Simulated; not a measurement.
# Rh4Tb2, a composed functional: a self-consistent calculation at fixed positions

Program: an electronic-structure code (development build), plane waves with its own PAW datasets. The cell is a known structure type with other elements put in, at an estimated volume. It was generated, and needn't be a real material.

## Input

Lengths are in Å, energies in eV and positions fractional. Keys for the starting density, mixing and convergence are left out.

```yaml
crystal:
  lattice:
    - [3.6737341, 0.0, 0.0]
    - [0.0, 3.6737341, 0.0]
    - [0.0, 0.0, 7.41248946]
  atoms:
    - { symbol: Rh, position: [0.0, 0.0, 0.0], spin: 1.0 }
    - { symbol: Rh, position: [0.5, 0.5, 0.0], spin: -1.0 }
    - { symbol: Rh, position: [0.5, 0.0, 0.625], spin: 1.0 }
    - { symbol: Rh, position: [0.0, 0.5, 0.375], spin: -1.0 }
    - { symbol: Tb, position: [0.5, 0.0, 0.26], spin: 6.0 }
    - { symbol: Tb, position: [0.0, 0.5, 0.74], spin: -6.0 }
kpoints:
  mp_grid: { grid: [5, 5, 3], shift: [0, 0, 0] }
magnetization:
  spin_polarized: true
scf:
  occupations: { method: fermi_dirac, width: 0.0392 }
hamiltonian:
  pseudopotentials: { kind: paw }
  xc:
    exchange: hjs_pbesol
    correlation: pbesol
    exx: { coeff: 0.262, omega: 0.248 }
basis:
  ecutwfc: 420
```

## Result

- Free energy: -45173.7292 eV per cell, -7528.9549 eV per atom (its zero depends on the PAW datasets)
- Energy extrapolated to zero smearing: -45173.7261 eV per cell
- Valence electrons: 106
- k-points at the start of the run: 18
- Spin: collinear
- Total spin moment of the cell: about 0.3 μB

Electrons near each atom are the smooth valence density's integral over a sphere (radii in Å: Rh 1.40, Tb 1.40). The spheres may overlap, only waves up to 11 Å⁻¹ are summed, and the values aren't ionic charges. The spin moments are the program's own, from other spheres that don't overlap.

| Atom | Electrons | Spin moment, μB |
|---|---|---|
| Rh 1 | 16.67 | 0.20 |
| Rh 2 | 16.67 | 0.20 |
| Rh 3 | 16.38 | 0.02 |
| Rh 4 | 16.38 | -0.02 |
| Tb 5 | 17.22 | 6.00 |
| Tb 6 | 17.22 | -6.01 |

Long-wave Fourier components of the smooth valence density, as its integral over the cell times exp(-iG·r), in electrons:

| h k l | d, Å | Re | Im |
|---|---|---|---|
| 0 0 1 | 7.412 | 7.02 | 0.00 |
| 0 0 2 | 3.706 | -1.44 | 0.00 |
| 0 1 1 | 3.292 | 0.00 | -8.21 |
| 0 1 -1 | 3.292 | 0.00 | 8.21 |
| 1 0 1 | 3.292 | 0.00 | 8.21 |
| 1 0 -1 | 3.292 | 0.00 | -8.21 |
| 0 1 2 | 2.609 | 0.00 | -16.4 |
| 0 1 -2 | 2.609 | 0.00 | 16.4 |
| 1 0 2 | 2.609 | 0.00 | 16.4 |
| 1 0 -2 | 2.609 | 0.00 | -16.4 |
| 1 1 0 | 2.598 | -20.3 | 0.00 |
| 1 -1 0 | 2.598 | -20.3 | 0.00 |
| 0 0 3 | 2.471 | 33.8 | 0.00 |
| 1 1 1 | 2.451 | 31.3 | 0.00 |

This state isn't known to be the ground state. An open f shell has many self-consistent states, and a run often ends in a higher one.
